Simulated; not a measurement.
# YbSn3, r2SCAN: a self-consistent calculation at fixed positions

Program: an electronic-structure code (development build), plane waves with its own PAW datasets. The cell is a known structure type with other elements put in, then strained and with its atoms displaced. It was generated, and needn't be a real material.

## Input

Lengths are in Å, energies in eV and positions fractional. Keys for the starting density, mixing and convergence are left out.

```yaml
crystal:
  lattice:
    - [4.791884, -0.0135, 0.00478]
    - [-0.0135, 4.767865, -0.001886]
    - [0.00478, -0.001886, 4.779784]
  atoms:
    - { symbol: Yb, position: [0.020031, 0.007863, 0.007578] }
    - { symbol: Sn, position: [0.991336, 0.499098, 0.478956] }
    - { symbol: Sn, position: [0.489737, 0.998563, 0.517707] }
    - { symbol: Sn, position: [0.476221, 0.494909, 0.997897] }
kpoints:
  mp_grid: { grid: [4, 4, 4], shift: [0.0, 0.5, 0.0] }
magnetization:
  spin_polarized: false
scf:
  occupations: { method: fermi_dirac }
  lower_state_search: standard
hamiltonian:
  pseudopotentials: { kind: paw }
  xc: r2scan
basis:
  ecutwfc: 500
```

## Result

- Free energy: -31923.3054 eV per cell, -7980.8263 eV per atom (its zero depends on the PAW datasets)
- Energy extrapolated to zero smearing: -31923.2711 eV per cell
- Valence electrons: 66
- k-points at the start of the run: 32
- Spin: not polarised

Electrons near each atom are the smooth valence density's integral over a sphere (radii in Å: Yb 1.40, Sn 1.40). The spheres may overlap, only waves up to 11 Å⁻¹ are summed, and the values aren't ionic charges.

| Atom | Electrons |
|---|---|
| Yb 1 | 22.01 |
| Sn 2 | 12.18 |
| Sn 3 | 12.18 |
| Sn 4 | 12.18 |

Long-wave Fourier components of the smooth valence density, as its integral over the cell times exp(-iG·r), in electrons:

| h k l | d, Å | Re | Im |
|---|---|---|---|
| 1 0 0 | 4.792 | 9.13 | -4.30 |
| 0 0 1 | 4.780 | 9.29 | -1.05 |
| 0 1 0 | 4.768 | 9.12 | -1.31 |
| 1 -1 0 | 3.389 | 8.42 | -1.24 |
| 1 0 1 | 3.387 | 8.50 | -6.60 |
| 1 0 -1 | 3.381 | 8.41 | -0.34 |
| 0 1 -1 | 3.377 | 8.48 | -2.41 |
| 0 1 1 | 3.374 | 8.37 | 0.03 |
| 1 1 0 | 3.370 | 8.10 | -2.66 |
| 1 -1 1 | 2.767 | 37.9 | -0.02 |
| 1 -1 -1 | 2.762 | 38.1 | 0.95 |
| 1 1 1 | 2.756 | 37.5 | -0.85 |
| 1 1 -1 | 2.753 | 37.7 | 0.10 |
| 2 0 0 | 2.396 | 32.7 | -0.07 |

This state isn't known to be the ground state.
